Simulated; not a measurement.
# CNH, r2SCAN: a self-consistent calculation at fixed positions

Program: an electronic-structure code (development build), plane waves with its own PAW datasets. The system is an isolated atom, molecule or cluster in a periodic box.

## Input

Lengths are in Å, energies in eV and positions fractional. Keys for the starting density, mixing and convergence are left out.

```yaml
crystal:
  lattice:
    - [9.346438, 0.0, 0.0]
    - [0.0, 8.200722, 0.0]
    - [0.0, 0.0, 7.749247]
  atoms:
    - { symbol: C, position: [0.477063799, 0.491601664, 0.504287581] }
    - { symbol: "N", position: [0.602414371, 0.546868014, 0.520468363] }
    - { symbol: H, position: [0.397585629, 0.453131986, 0.479531637] }
kpoints:
  mp_grid: { grid: [1, 1, 1], shift: [0.0, 0.0, 0.0] }
magnetization:
  spin_polarized: false
scf:
  occupations: { method: fixed }
  lower_state_search: "off"
hamiltonian:
  pseudopotentials: { kind: paw }
  xc: r2scan
basis:
  ecutwfc: 500
```

## Result

- Free energy: -648.6107 eV per cell, -216.2036 eV per atom (its zero depends on the PAW datasets)
- Valence electrons: 10
- k-points at the start of the run: 1
- Spin: not polarised

Electrons near each atom are the smooth valence density's integral over a sphere (radii in Å: C 1.06, N 1.02, H 0.66). The spheres may overlap, only waves up to 11 Å⁻¹ are summed, and the values aren't ionic charges.

| Atom | Electrons |
|---|---|
| C 1 | 4.67 |
| N 2 | 4.95 |
| H 3 | 1.24 |

Long-wave Fourier components of the smooth valence density, as its integral over the cell times exp(-iG·r), in electrons:

| h k l | d, Å | Re | Im |
|---|---|---|---|
| 1 0 0 | 9.346 | -8.28 | 2.03 |
| 0 1 0 | 8.201 | -9.07 | 1.03 |
| 0 0 1 | 7.749 | -9.20 | 0.64 |
| 1 1 0 | 6.164 | 6.57 | -2.52 |
| 1 -1 0 | 6.164 | 8.50 | -1.05 |
| 1 0 1 | 5.965 | 7.22 | -2.35 |
| 1 0 -1 | 5.965 | 8.03 | -1.36 |
| 0 1 1 | 5.632 | 8.17 | -1.51 |
| 0 1 -1 | 5.632 | 8.56 | -0.38 |
| 1 1 1 | 4.824 | -5.55 | 2.66 |
| 1 1 -1 | 4.824 | -6.56 | 1.95 |
| 1 -1 1 | 4.824 | -7.64 | 1.48 |
| 1 -1 -1 | 4.824 | -8.07 | 0.43 |
| 2 0 0 | 4.673 | 4.39 | -2.57 |

This state isn't known to be the ground state.
